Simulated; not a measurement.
# Ru8In4, a composed functional: a self-consistent calculation at fixed positions

Program: an electronic-structure code (development build), plane waves with its own PAW datasets. The cell is a known structure type with other elements put in, then strained and with its atoms displaced. It was generated, and needn't be a real material.

## Input

Lengths are in Å, energies in eV and positions fractional. Keys for the starting density, mixing and convergence are left out.

```yaml
crystal:
  lattice:
    - [5.627561, 0.081709, 0.131401]
    - [0.060445, 4.29623, -0.019351]
    - [0.186603, -0.037148, 8.211531]
  atoms:
    - { symbol: Ru, position: [0.179868, 0.262557, 0.094934] }
    - { symbol: Ru, position: [0.337806, 0.71896, 0.547666] }
    - { symbol: Ru, position: [0.668542, 0.284239, 0.409839] }
    - { symbol: Ru, position: [0.840459, 0.811599, 0.947162] }
    - { symbol: Ru, position: [0.035768, 0.182183, 0.722651] }
    - { symbol: Ru, position: [0.442584, 0.715962, 0.219863] }
    - { symbol: Ru, position: [0.574545, 0.25287, 0.820501] }
    - { symbol: Ru, position: [0.929141, 0.746818, 0.30152] }
    - { symbol: In, position: [0.223815, 0.232334, 0.397564] }
    - { symbol: In, position: [0.255872, 0.808666, 0.913766] }
    - { symbol: In, position: [0.708675, 0.287062, 0.086307] }
    - { symbol: In, position: [0.777889, 0.759619, 0.611773] }
kpoints:
  mp_grid: { grid: [3, 4, 3], shift: [0.5, 0.0, 0.0] }
magnetization:
  spin_polarized: false
scf:
  occupations: { method: fermi_dirac }
  lower_state_search: "off"
hamiltonian:
  pseudopotentials: { kind: paw }
  xc: { exchange: { pbe: 0.66, b88: 0.34 }, correlation: pbe }
basis:
  ecutwfc: 420
```

## Result

- Free energy: -69483.0274 eV per cell, -5790.2523 eV per atom (its zero depends on the PAW datasets)
- Energy extrapolated to zero smearing: -69482.7148 eV per cell
- Valence electrons: 180
- k-points at the start of the run: 19
- Spin: not polarised

Electrons near each atom are the smooth valence density's integral over a sphere (radii in Å: Ru 1.40, In 1.40). The spheres may overlap, only waves up to 11 Å⁻¹ are summed, and the values aren't ionic charges.

| Atom | Electrons |
|---|---|
| Ru 1 | 15.22 |
| Ru 2 | 15.12 |
| Ru 3 | 15.15 |
| Ru 4 | 15.39 |
| Ru 5 | 15.07 |
| Ru 6 | 15.12 |
| Ru 7 | 15.14 |
| Ru 8 | 15.02 |
| In 9 | 12.01 |
| In 10 | 12.01 |
| In 11 | 12.19 |
| In 12 | 11.83 |

Long-wave Fourier components of the smooth valence density, as its integral over the cell times exp(-iG·r), in electrons:

| h k l | d, Å | Re | Im |
|---|---|---|---|
| 0 0 1 | 8.205 | 3.31 | -7.16 |
| 1 0 0 | 5.621 | 0.49 | 3.25 |
| 1 0 1 | 4.741 | 0.01 | 6.81 |
| 1 0 -1 | 4.540 | 9.16 | -2.51 |
| 0 1 0 | 4.295 | 3.62 | -0.40 |
| 0 0 2 | 4.102 | 2.36 | 8.21 |
| 0 1 -1 | 3.821 | 2.82 | -17.9 |
| 0 1 1 | 3.789 | 9.42 | 6.83 |
| 1 1 0 | 3.461 | 12.3 | 0.56 |
| 1 0 2 | 3.389 | -9.67 | -4.28 |
| 1 -1 0 | 3.366 | 10.0 | -3.96 |
| 1 0 -2 | 3.243 | 2.82 | 0.04 |
| 1 1 1 | 3.213 | -2.41 | 10.3 |
| 1 1 -1 | 3.166 | -0.46 | -0.82 |

This state isn't known to be the ground state.
